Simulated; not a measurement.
# F6Rh2, PBE with spin-orbit coupling: a self-consistent calculation at fixed positions

Program: an electronic-structure code (development build), plane waves with its own PAW datasets. The cell is strained, with displaced atoms. It was generated, and needn't be a real material.

## Input

Lengths are in Å, energies in eV and positions fractional. Keys for the starting density, mixing and convergence are left out.

```yaml
crystal:
  lattice:
    - [2.28344, -1.551144, -4.070329]
    - [-0.022705, 2.864529, -4.161442]
    - [3.231714, 1.551242, 4.100417]
  atoms:
    - { symbol: F, position: [0.934292, 0.578325, 0.758287] }
    - { symbol: F, position: [0.223393, 0.931059, 0.737505] }
    - { symbol: F, position: [0.562676, 0.254114, 0.744639] }
    - { symbol: F, position: [0.052028, 0.419882, 0.256739] }
    - { symbol: F, position: [0.749754, 0.075758, 0.240937] }
    - { symbol: F, position: [0.377105, 0.741718, 0.231073] }
    - { symbol: Rh, position: [0.984507, 0.9968, 0.977045], spin: 1, spin_axis: [0.59336, 0.28482, 0.75286] }
    - { symbol: Rh, position: [0.511712, 0.501339, 0.528203], spin: 1, spin_axis: [0.59336, 0.28482, 0.75286] }
kpoints:
  mp_grid: { grid: [5, 4, 4], shift: [0.0, 0.5, 0.0] }
magnetization:
  noncollinear: true
  spin_orbit: true
scf:
  occupations: { method: fermi_dirac, width: 0.0619 }
hamiltonian:
  pseudopotentials: { kind: paw_fr }
  xc: pbe
basis:
  ecutwfc: 420
```

## Result

- Free energy: -17654.4980 eV per cell, -2206.8122 eV per atom (its zero depends on the PAW datasets)
- Energy extrapolated to zero smearing: -17654.4973 eV per cell
- Valence electrons: 76
- k-points at the start of the run: 80
- Spin: spinor wavefunctions, with every site's spin moment under 0.01 μB

Electrons near each atom are the smooth valence density's integral over a sphere (radii in Å: F 0.96, Rh 1.40). The spheres may overlap, only waves up to 11 Å⁻¹ are summed, and the values aren't ionic charges.

| Atom | Electrons |
|---|---|
| F 1 | 6.68 |
| F 2 | 6.70 |
| F 3 | 6.69 |
| F 4 | 6.63 |
| F 5 | 6.67 |
| F 6 | 6.66 |
| Rh 7 | 16.43 |
| Rh 8 | 16.12 |

Long-wave Fourier components of the smooth valence density, as the integral over the cell of the density times exp(-iG·r), in electrons:

| h k l | d, Å | Re | Im |
|---|---|---|---|
| 0 0 1 | 4.654 | 0.54 | 4.22 |
| 0 1 0 | 4.156 | -0.26 | 0.08 |
| 1 1 -1 | 4.110 | 1.13 | -0.07 |
| 1 0 0 | 4.100 | 2.34 | 0.82 |
| 0 1 -1 | 3.730 | 22.8 | 1.13 |
| 1 1 0 | 3.691 | 25.0 | 1.61 |
| 1 0 -1 | 3.593 | 22.2 | 1.54 |
| 1 0 1 | 2.734 | 19.4 | -0.11 |
| 0 1 1 | 2.709 | 19.6 | 0.69 |
| 1 1 -2 | 2.698 | 18.4 | 2.51 |
| 1 2 -1 | 2.526 | 1.40 | -0.49 |
| 1 -1 0 | 2.489 | 3.13 | -1.37 |
| 2 1 -1 | 2.458 | 6.15 | -1.12 |
| 0 1 -2 | 2.369 | -0.41 | -2.99 |

This state isn't known to be the ground state.
